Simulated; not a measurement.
# In2Te4K2, PBEsol: a self-consistent calculation at fixed positions

Program: an electronic-structure code (development build), plane waves with its own PAW datasets. The cell is strained, with displaced atoms. It was generated, and needn't be a real material.

## Input

Lengths are in Å, energies in eV and positions fractional. Keys for the starting density, mixing and convergence are left out.

```yaml
crystal:
  lattice:
    - [-4.173586, 4.203988, 3.675133]
    - [4.171305, -4.167506, 3.630444]
    - [4.178552, 4.172473, -3.633073]
  atoms:
    - { symbol: In, position: [0.763591, 0.30581, 0.540236] }
    - { symbol: In, position: [0.240421, 0.730608, 0.499101] }
    - { symbol: Te, position: [0.64672, 0.158802, 0.878632] }
    - { symbol: Te, position: [0.164643, 0.315985, 0.46512] }
    - { symbol: Te, position: [0.340251, 0.843498, 0.165806] }
    - { symbol: Te, position: [0.784589, 0.628412, 0.498354] }
    - { symbol: K, position: [0.251938, 0.280331, 0.029728] }
    - { symbol: K, position: [0.717835, 0.749307, 0.971925] }
kpoints:
  mp_grid: { grid: [3, 4, 3], shift: [0.5, 0.5, 0.5] }
magnetization:
  spin_polarized: false
scf:
  occupations: { method: fermi_dirac, width: 0.012 }
  lower_state_search: "off"
hamiltonian:
  pseudopotentials: { kind: paw }
  xc: pbesol
basis:
  ecutwfc: 420
```

## Result

- Free energy: -41692.2819 eV per cell, -5211.5352 eV per atom (its zero depends on the PAW datasets)
- Energy extrapolated to zero smearing: -41692.2819 eV per cell
- Valence electrons: 108
- k-points at the start of the run: 18
- Spin: not polarised

Electrons near each atom are the smooth valence density's integral over a sphere (radii in Å: In 1.40, Te 1.40, K 1.40). The spheres may overlap, only waves up to 11 Å⁻¹ are summed, and the values aren't ionic charges.

| Atom | Electrons |
|---|---|
| In 1 | 11.70 |
| In 2 | 11.52 |
| Te 3 | 14.13 |
| Te 4 | 14.21 |
| Te 5 | 14.15 |
| Te 6 | 14.40 |
| K 7 | 7.86 |
| K 8 | 7.86 |

Long-wave Fourier components of the smooth valence density, as the integral over the cell of the density times exp(-iG·r), in electrons:

| h k l | d, Å | Re | Im |
|---|---|---|---|
| 0 0 1 | 5.917 | -17.2 | -2.90 |
| 1 -1 0 | 5.910 | -18.8 | -0.95 |
| 1 0 0 | 5.533 | -5.61 | 0.75 |
| 1 0 -1 | 5.500 | 2.74 | 1.32 |
| 0 1 0 | 5.496 | -6.32 | -2.01 |
| 0 1 -1 | 5.478 | 12.2 | -0.17 |
| 1 -1 1 | 4.188 | 5.73 | 2.06 |
| 1 -1 -1 | 4.175 | -0.38 | 5.56 |
| 1 1 -1 | 3.653 | 12.4 | 8.21 |
| 1 0 1 | 3.345 | -36.0 | -0.42 |
| 2 -1 0 | 3.343 | 32.2 | 3.76 |
| 0 1 1 | 3.333 | 32.1 | -1.35 |
| 2 -1 -1 | 3.332 | -27.5 | -2.35 |
| 1 0 -2 | 3.323 | 21.4 | 5.37 |

This state isn't known to be the ground state.
